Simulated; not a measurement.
# Sc2Au2Si2, PBE: a self-consistent calculation at fixed positions

Program: an electronic-structure code (development build), plane waves with its own PAW datasets. The cell matches entry 1510292 of the Crystallography Open Database, at 1.044 times its volume per atom.

## Input

Lengths are in Å, energies in eV and positions fractional. Keys for the starting density, mixing and convergence are left out.

```yaml
crystal:
  lattice:
    - [4.27273, 0.0, 0.0]
    - [-2.136365, 3.700294, 0.0]
    - [0.0, 0.0, 6.901089]
  atoms:
    - { symbol: Sc, position: [0.0, 0.0, 0.5] }
    - { symbol: Au, position: [0.6667, 0.3333, 0.2158] }
    - { symbol: Au, position: [0.6666, 0.3333, 0.7842] }
    - { symbol: Sc, position: [0.0, 0.0, 0.0] }
    - { symbol: Si, position: [0.3333, 0.6667, 0.297] }
    - { symbol: Si, position: [0.3334, 0.6667, 0.703] }
kpoints:
  mp_grid: { grid: [5, 5, 3], shift: [0.0, 0.0, 0.0] }
magnetization:
  spin_polarized: false
scf:
  occupations: { method: fermi_dirac }
  lower_state_search: "off"
hamiltonian:
  pseudopotentials: { kind: paw }
  xc: pbe
basis:
  ecutwfc: 420
```

## Result

- Free energy: -31846.4676 eV per cell, -5307.7446 eV per atom (its zero depends on the PAW datasets)
- Energy extrapolated to zero smearing: -31846.4417 eV per cell
- Valence electrons: 68
- k-points at the start of the run: 24
- Spin: not polarised

Electrons near each atom are the smooth valence density's integral over a sphere (radii in Å: Sc 1.40, Au 1.40, Si 1.40). The spheres may overlap, only waves up to 11 Å⁻¹ are summed, and the values aren't ionic charges.

| Atom | Electrons |
|---|---|
| Sc 1 | 9.55 |
| Au 2 | 18.07 |
| Au 3 | 18.07 |
| Sc 4 | 9.50 |
| Si 5 | 3.47 |
| Si 6 | 3.47 |

Long-wave Fourier components of the smooth valence density, as its integral over the cell times exp(-iG·r), in electrons:

| h k l | d, Å | Re | Im |
|---|---|---|---|
| 0 0 1 | 6.901 | 5.48 | 0.00 |
| 0 1 0 | 3.700 | -0.66 | -20.7 |
| 1 0 0 | 3.700 | -0.67 | 20.7 |
| 1 -1 0 | 3.700 | -0.67 | -20.7 |
| 0 0 2 | 3.450 | -12.1 | 0.00 |
| 0 1 1 | 3.261 | -2.29 | -5.33 |
| 0 1 -1 | 3.261 | -2.29 | -5.33 |
| 1 0 1 | 3.261 | -2.28 | 5.32 |
| 1 0 -1 | 3.261 | -2.29 | 5.34 |
| 1 -1 1 | 3.261 | -2.28 | -5.32 |
| 1 -1 -1 | 3.261 | -2.29 | -5.34 |
| 0 1 2 | 2.524 | 20.0 | 14.6 |
| 0 1 -2 | 2.524 | 20.0 | 14.6 |
| 1 0 2 | 2.524 | 20.0 | -14.6 |

This state isn't known to be the ground state.
